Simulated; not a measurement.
# BaTiF3, a composed functional: a self-consistent calculation at fixed positions

Program: an electronic-structure code (development build), plane waves with its own PAW datasets. The cell is a known structure type with other elements put in, at an estimated volume. It was generated, and needn't be a real material.

## Input

Lengths are in Å, energies in eV and positions fractional. Keys for the starting density, mixing and convergence are left out.

```yaml
crystal:
  lattice:
    - [4.17463077, 0.0, 0.0]
    - [0.0, 4.17463077, 0.0]
    - [0.0, 0.0, 4.22766988]
  atoms:
    - { symbol: Ba, position: [0.0, 0.0, 0.0] }
    - { symbol: Ti, position: [0.5, 0.5, 0.476], spin: 1.0 }
    - { symbol: F, position: [0.5, 0.5, 0.043] }
    - { symbol: F, position: [0.0, 0.5, 0.533] }
    - { symbol: F, position: [0.5, 0.0, 0.533] }
kpoints:
  mp_grid: { grid: [3, 3, 3], shift: [0, 0, 0] }
magnetization:
  spin_polarized: true
scf:
  occupations: { method: fermi_dirac, width: 0.0809 }
hamiltonian:
  pseudopotentials: { kind: paw }
  xc: { exchange: pbe, correlation: pbe, exx: { coeff: 0.185 } }
basis:
  ecutwfc: 420
```

## Result

The hybrid ran on the mesh above. Its free energy and density were then corrected to a 4×4×4 mesh, by adding the change that a PBE run showed between the two meshes.

- Free energy: -10880.9254 eV per cell, -2176.1851 eV per atom (its zero depends on the PAW datasets)
- Valence electrons: 43
- Spin: collinear
- Total spin moment of the cell: about 2.7 μB

Electrons near each atom are the smooth valence density's integral over a sphere (radii in Å: Ba 1.40, Ti 1.40, F 0.96). The spheres may overlap, only waves up to 11 Å⁻¹ are summed, and the values aren't ionic charges. The spin moments are the program's own, from other spheres that don't overlap.

| Atom | Electrons | Spin moment, μB |
|---|---|---|
| Ba 1 | 7.40 | 0.12 |
| Ti 2 | 11.61 | 1.28 |
| F 3 | 6.81 | 0.04 |
| F 4 | 6.77 | 0.05 |
| F 5 | 6.77 | 0.05 |

Long-wave Fourier components of the smooth valence density, as its integral over the cell times exp(-iG·r), in electrons:

| h k l | d, Å | Re | Im |
|---|---|---|---|
| 0 0 1 | 4.228 | -9.69 | -0.48 |
| 0 1 0 | 4.175 | -9.85 | 0.00 |
| 1 0 0 | 4.175 | -9.85 | 0.00 |
| 0 1 1 | 2.970 | 5.43 | 2.59 |
| 0 1 -1 | 2.970 | 5.43 | -2.59 |
| 1 0 1 | 2.970 | 5.43 | 2.59 |
| 1 0 -1 | 2.970 | 5.43 | -2.59 |
| 1 1 0 | 2.952 | 5.22 | 0.00 |
| 1 -1 0 | 2.952 | 5.13 | 0.00 |
| 1 1 1 | 2.420 | 9.86 | -4.21 |
| 1 1 -1 | 2.420 | 9.86 | 4.21 |
| 1 -1 1 | 2.420 | 9.90 | -4.21 |
| 1 -1 -1 | 2.420 | 9.90 | 4.21 |
| 0 0 2 | 2.114 | 17.8 | -4.04 |

This state isn't known to be the ground state.
